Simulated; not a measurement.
# CaTe, PBEsol with spin-orbit coupling: a self-consistent calculation at fixed positions

Program: an electronic-structure code (development build), plane waves with its own PAW datasets. The cell is a known structure type with other elements put in, at an estimated volume. It was generated, and needn't be a real material.

## Input

Lengths are in Å, energies in eV and positions fractional. Keys for the starting density, mixing and convergence are left out.

```yaml
crystal:
  lattice:
    - [0.0, 2.973068, 2.973068]
    - [2.973068, 0.0, 2.973068]
    - [2.973068, 2.973068, 0.0]
  atoms:
    - { symbol: Ca, position: [0.0, 0.0, 0.0] }
    - { symbol: Te, position: [0.5, 0.5, 0.5] }
kpoints:
  mp_grid: { grid: [5, 5, 5], shift: [0.0, 0.0, 0.0] }
magnetization:
  noncollinear: true
  spin_orbit: true
scf:
  occupations: { method: methfessel_paxton, width: 0.1347 }
hamiltonian:
  pseudopotentials: { kind: paw_fr }
  xc: pbesol
basis:
  ecutwfc: 420
```

## Result

- Free energy: -8700.9785 eV per cell, -4350.4892 eV per atom (its zero depends on the PAW datasets)
- Energy extrapolated to zero smearing: -8700.9785 eV per cell
- Valence electrons: 26
- k-points at the start of the run: 10
- Spin: spinor wavefunctions, with every site's spin moment under 0.01 μB

Electrons near each atom are the smooth valence density's integral over a sphere (radii in Å: Ca 1.40, Te 1.40). The spheres may overlap, only waves up to 11 Å⁻¹ are summed, and the values aren't ionic charges.

| Atom | Electrons |
|---|---|
| Ca 1 | 8.60 |
| Te 2 | 14.37 |

Long-wave Fourier components of the smooth valence density, as its integral over the cell times exp(-iG·r), in electrons:

| h k l | d, Å | Re | Im |
|---|---|---|---|
| 0 1 0 | 3.433 | -4.32 | 0.00 |
| 1 0 0 | 3.433 | -4.32 | 0.00 |
| 1 1 1 | 3.433 | -4.32 | 0.00 |
| 0 0 1 | 3.433 | -4.32 | 0.00 |
| 0 1 1 | 2.973 | 14.9 | 0.00 |
| 1 0 1 | 2.973 | 14.9 | 0.00 |
| 1 1 0 | 2.973 | 14.9 | 0.00 |
| 0 1 -1 | 2.102 | 10.2 | 0.00 |
| 1 0 -1 | 2.102 | 10.2 | 0.00 |
| 1 1 2 | 2.102 | 10.2 | 0.00 |
| 1 2 1 | 2.102 | 10.2 | 0.00 |
| 1 -1 0 | 2.102 | 10.2 | 0.00 |
| 2 1 1 | 2.102 | 10.2 | 0.00 |
| 0 1 2 | 1.793 | -2.06 | 0.00 |

This state isn't known to be the ground state.
